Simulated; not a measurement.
# Re2Ga2Si2, PBE: a self-consistent calculation at fixed positions

Program: an electronic-structure code (development build), plane waves with its own PAW datasets. The cell is strained, with displaced atoms. It was generated, and needn't be a real material.

## Input

Lengths are in Å, energies in eV and positions fractional. Keys for the starting density, mixing and convergence are left out.

```yaml
crystal:
  lattice:
    - [3.292858, -0.142064, 0.106719]
    - [-0.142064, 3.163148, 0.079197]
    - [0.269087, 0.19969, 8.374358]
  atoms:
    - { symbol: Re, position: [0.766628, 0.719639, 0.728118] }
    - { symbol: Re, position: [0.245232, 0.2369, 0.272798] }
    - { symbol: Ga, position: [0.248745, 0.243172, 0.922654] }
    - { symbol: Ga, position: [0.749266, 0.726123, 0.085701] }
    - { symbol: Si, position: [0.733561, 0.724557, 0.415963] }
    - { symbol: Si, position: [0.260931, 0.218355, 0.58959] }
kpoints:
  mp_grid: { grid: [6, 6, 2], shift: [0.5, 0.0, 0.5] }
magnetization:
  spin_polarized: false
scf:
  occupations: { method: fermi_dirac }
  lower_state_search: "off"
hamiltonian:
  pseudopotentials: { kind: paw }
  xc: pbe
basis:
  ecutwfc: 420
```

## Result

- Free energy: -30574.6995 eV per cell, -5095.7833 eV per atom (its zero depends on the PAW datasets)
- Energy extrapolated to zero smearing: -30574.6930 eV per cell
- Valence electrons: 64
- k-points at the start of the run: 36
- Spin: not polarised

Electrons near each atom are the smooth valence density's integral over a sphere (radii in Å: Re 1.40, Ga 1.40, Si 1.40). The spheres may overlap, only waves up to 11 Å⁻¹ are summed, and the values aren't ionic charges.

| Atom | Electrons |
|---|---|
| Re 1 | 13.78 |
| Re 2 | 13.77 |
| Ga 3 | 12.30 |
| Ga 4 | 12.34 |
| Si 5 | 3.81 |
| Si 6 | 3.85 |

Long-wave Fourier components of the smooth valence density, as its integral over the cell times exp(-iG·r), in electrons:

| h k l | d, Å | Re | Im |
|---|---|---|---|
| 0 0 1 | 8.352 | 11.7 | -0.45 |
| 0 0 2 | 4.176 | -7.98 | -0.53 |
| 1 0 0 | 3.278 | 1.04 | -0.05 |
| 0 1 0 | 3.151 | -1.89 | -0.22 |
| 1 0 1 | 3.124 | -6.69 | 0.52 |
| 0 1 1 | 3.001 | -6.98 | -1.42 |
| 1 0 -1 | 2.983 | 6.26 | -0.89 |
| 0 1 -1 | 2.898 | 5.14 | 0.81 |
| 0 0 3 | 2.784 | 7.01 | -0.11 |
| 1 0 2 | 2.668 | 16.3 | -0.79 |
| 0 1 2 | 2.582 | 17.1 | 1.03 |
| 1 0 -2 | 2.497 | -17.4 | -0.61 |
| 0 1 -2 | 2.453 | -16.0 | -2.32 |
| 1 -1 0 | 2.381 | 28.5 | -3.66 |

This state isn't known to be the ground state.
